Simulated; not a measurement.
# P5Sn2, PBE: a self-consistent calculation at fixed positions

Program: an electronic-structure code (development build), plane waves with its own PAW datasets. The cell is a crystal's, with a point defect. It was generated, and needn't be a real material.

## Input

Lengths are in Å, energies in eV and positions fractional. Keys for the starting density, mixing and convergence are left out.

```yaml
crystal:
  lattice:
    - [3.705497, 2.076011, 3.562405]
    - [-3.668085, 2.113608, 3.500163]
    - [0.051267, -4.203218, 3.539551]
  atoms:
    - { symbol: P, position: [0.800487, 0.25623, 0.793569] }
    - { symbol: P, position: [0.799453, 0.797751, 0.260363] }
    - { symbol: P, position: [0.206008, 0.73632, 0.212004] }
    - { symbol: P, position: [0.718408, 0.193252, 0.211337] }
    - { symbol: P, position: [0.208513, 0.206081, 0.743318] }
    - { symbol: Sn, position: [0.260169, 0.254891, 0.249488] }
    - { symbol: Sn, position: [0.754622, 0.739202, 0.729905] }
kpoints:
  mp_grid: { grid: [4, 4, 4], shift: [0.0, 0.5, 0.0] }
magnetization:
  spin_polarized: false
scf:
  occupations: { method: fermi_dirac }
  lower_state_search: "off"
hamiltonian:
  pseudopotentials: { kind: paw }
  xc: pbe
basis:
  ecutwfc: 420
```

## Result

- Free energy: -15825.2383 eV per cell, -2260.7483 eV per atom (its zero depends on the PAW datasets)
- Energy extrapolated to zero smearing: -15825.1832 eV per cell
- Valence electrons: 53
- k-points at the start of the run: 32
- Spin: not polarised

Electrons near each atom are the smooth valence density's integral over a sphere (radii in Å: P 1.39, Sn 1.40). The spheres may overlap, only waves up to 11 Å⁻¹ are summed, and the values aren't ionic charges.

| Atom | Electrons |
|---|---|
| P 1 | 4.59 |
| P 2 | 4.72 |
| P 3 | 4.37 |
| P 4 | 4.70 |
| P 5 | 4.35 |
| Sn 6 | 12.24 |
| Sn 7 | 12.13 |

Long-wave Fourier components of the smooth valence density, as its integral over the cell times exp(-iG·r), in electrons:

| h k l | d, Å | Re | Im |
|---|---|---|---|
| 1 0 0 | 5.470 | 3.08 | 3.37 |
| 0 1 0 | 5.436 | 1.76 | -3.46 |
| 0 0 1 | 5.420 | 0.92 | -3.64 |
| 1 0 1 | 4.112 | -16.9 | 0.84 |
| 1 1 0 | 4.050 | -17.0 | 2.20 |
| 0 1 1 | 4.039 | -11.4 | -3.27 |
| 1 -1 0 | 3.686 | 16.5 | -0.68 |
| 0 1 -1 | 3.665 | 11.6 | -0.78 |
| 1 0 -1 | 3.632 | 16.2 | -1.91 |
| 1 1 1 | 3.534 | 9.38 | -1.71 |
| 1 -1 1 | 3.073 | -2.61 | 1.90 |
| 1 -1 -1 | 3.024 | -2.49 | -1.40 |
| 1 1 -1 | 3.017 | -2.79 | 1.66 |
| 2 0 0 | 2.735 | -21.1 | 0.99 |

This state isn't known to be the ground state.
